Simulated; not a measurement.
# ErO4Bi2Cl, PBE: a self-consistent calculation at fixed positions

Program: an electronic-structure code (development build), plane waves with its own PAW datasets. The cell is strained, with displaced atoms. It was generated, and needn't be a real material.

## Input

Lengths are in Å, energies in eV and positions fractional. Keys for the starting density, mixing and convergence are left out.

```yaml
crystal:
  lattice:
    - [3.870921, 0.056778, -0.019519]
    - [0.056778, 3.955654, 0.007794]
    - [-0.045107, 0.018012, 8.871248]
  atoms:
    - { symbol: Er, position: [0.994481, 0.002771, 0.036388] }
    - { symbol: O, position: [0.486637, 0.013818, 0.835149] }
    - { symbol: O, position: [0.087418, 0.445852, 0.854726] }
    - { symbol: O, position: [0.459453, 0.984838, 0.158546] }
    - { symbol: O, position: [0.983148, 0.503088, 0.152982] }
    - { symbol: Bi, position: [0.514001, 0.519393, 0.720291] }
    - { symbol: Bi, position: [0.522636, 0.469603, 0.275969] }
    - { symbol: Cl, position: [0.966427, 0.997691, 0.498527] }
kpoints:
  mp_grid: { grid: [5, 5, 2], shift: [0.5, 0.5, 0.0] }
magnetization:
  spin_polarized: true
scf:
  occupations: { method: fermi_dirac }
hamiltonian:
  pseudopotentials: { kind: paw }
  xc: pbe
basis:
  ecutwfc: 420
```

## Result

- Free energy: -40233.4636 eV per cell, -5029.1830 eV per atom (its zero depends on the PAW datasets)
- Energy extrapolated to zero smearing: -40233.4408 eV per cell
- Valence electrons: 83
- k-points at the start of the run: 26
- Spin: collinear
- Total spin moment of the cell: about 2.9 μB

Electrons near each atom are the smooth valence density's integral over a sphere (radii in Å: Er 1.40, O 0.95, Bi 1.40, Cl 1.28). The spheres may overlap, only waves up to 11 Å⁻¹ are summed, and the values aren't ionic charges. The spin moments are the program's own, from other spheres that don't overlap.

| Atom | Electrons | Spin moment, μB |
|---|---|---|
| Er 1 | 20.06 | 2.79 |
| O 2 | 5.62 | 0.03 |
| O 3 | 5.64 | 0.03 |
| O 4 | 5.76 | 0.01 |
| O 5 | 5.76 | 0.01 |
| Bi 6 | 12.78 | 0.00 |
| Bi 7 | 12.76 | 0.00 |
| Cl 8 | 6.18 | 0.00 |

Long-wave Fourier components of the smooth valence density, as its integral over the cell times exp(-iG·r), in electrons:

| h k l | d, Å | Re | Im |
|---|---|---|---|
| 0 0 1 | 8.871 | 21.9 | -4.70 |
| 0 0 2 | 4.435 | -7.02 | -8.08 |
| 0 1 0 | 3.954 | 2.32 | -2.46 |
| 1 0 0 | 3.870 | 1.26 | -0.05 |
| 0 1 1 | 3.618 | 13.3 | -4.46 |
| 0 1 -1 | 3.606 | 14.7 | 2.11 |
| 1 0 -1 | 3.560 | 12.5 | 1.68 |
| 1 0 1 | 3.534 | 17.1 | -7.52 |
| 0 1 2 | 2.958 | 32.2 | -5.21 |
| 0 0 3 | 2.957 | -1.93 | -8.81 |
| 0 1 -2 | 2.946 | 26.2 | 6.57 |
| 1 0 -2 | 2.931 | 29.6 | 6.84 |
| 1 0 2 | 2.901 | 33.6 | -5.66 |
| 1 1 0 | 2.807 | 14.3 | -1.19 |

This state isn't known to be the ground state. An open f shell has many self-consistent states, and a run often ends in a higher one.
